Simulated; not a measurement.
# Hf2Ge4, r2SCAN0: a self-consistent calculation at fixed positions

Program: an electronic-structure code (development build), plane waves with its own PAW datasets. The cell is strained, with displaced atoms. It was generated, and needn't be a real material.

## Input

Lengths are in Å, energies in eV and positions fractional. Keys for the starting density, mixing and convergence are left out.

```yaml
crystal:
  lattice:
    - [3.786103, 0.042742, 0.005321]
    - [1.80901, -7.656219, -0.006106]
    - [-0.005271, -0.004417, -3.792387]
  atoms:
    - { symbol: Hf, position: [0.111053, 0.793752, 0.737523] }
    - { symbol: Hf, position: [0.871571, 0.20683, 0.252801] }
    - { symbol: Ge, position: [0.725245, 0.496581, 0.764596] }
    - { symbol: Ge, position: [0.229426, 0.504078, 0.289584] }
    - { symbol: Ge, position: [0.469394, 0.117259, 0.743623] }
    - { symbol: Ge, position: [0.547241, 0.876644, 0.222946] }
kpoints:
  mp_grid: { grid: [3, 2, 3], shift: [0, 0, 0] }
magnetization:
  spin_polarized: false
scf:
  occupations: { method: gaussian, width: 0.1997 }
hamiltonian:
  pseudopotentials: { kind: paw }
  xc: r2scan0
basis:
  ecutwfc: 500
```

## Result

The hybrid ran on the mesh above. Its free energy and density were then corrected to a 5×3×5 mesh, by adding the change that an r2SCAN run showed between the two meshes.

- Free energy: -48667.7379 eV per cell, -8111.2897 eV per atom (its zero depends on the PAW datasets)
- Valence electrons: 108
- k-points at the start of the run: 10
- Spin: not polarised

Electrons near each atom are the smooth valence density's integral over a sphere (radii in Å: Hf 1.40, Ge 1.40). The spheres may overlap, only waves up to 11 Å⁻¹ are summed, and the values aren't ionic charges.

| Atom | Electrons |
|---|---|
| Hf 1 | 23.97 |
| Hf 2 | 23.96 |
| Ge 3 | 13.07 |
| Ge 4 | 13.07 |
| Ge 5 | 13.25 |
| Ge 6 | 13.20 |

Long-wave Fourier components of the smooth valence density, as the integral over the cell of the density times exp(-iG·r), in electrons:

| h k l | d, Å | Re | Im |
|---|---|---|---|
| 0 1 0 | 7.676 | 5.89 | 0.39 |
| 0 2 0 | 3.838 | -11.0 | 0.08 |
| 0 0 1 | 3.792 | -2.20 | 0.38 |
| 1 0 0 | 3.695 | 7.35 | 2.61 |
| 1 1 0 | 3.656 | 15.3 | 2.50 |
| 0 1 1 | 3.403 | -19.3 | 0.48 |
| 0 1 -1 | 3.397 | 23.4 | 0.17 |
| 1 -1 0 | 3.076 | -27.1 | -0.19 |
| 1 2 0 | 3.011 | -16.2 | -0.53 |
| 0 2 1 | 2.701 | 0.48 | 2.64 |
| 0 2 -1 | 2.695 | -0.67 | 0.55 |
| 1 0 -1 | 2.651 | -11.1 | 5.83 |
| 1 0 1 | 2.642 | 5.72 | 2.40 |
| 1 1 -1 | 2.635 | 5.61 | -6.21 |

This state isn't known to be the ground state.
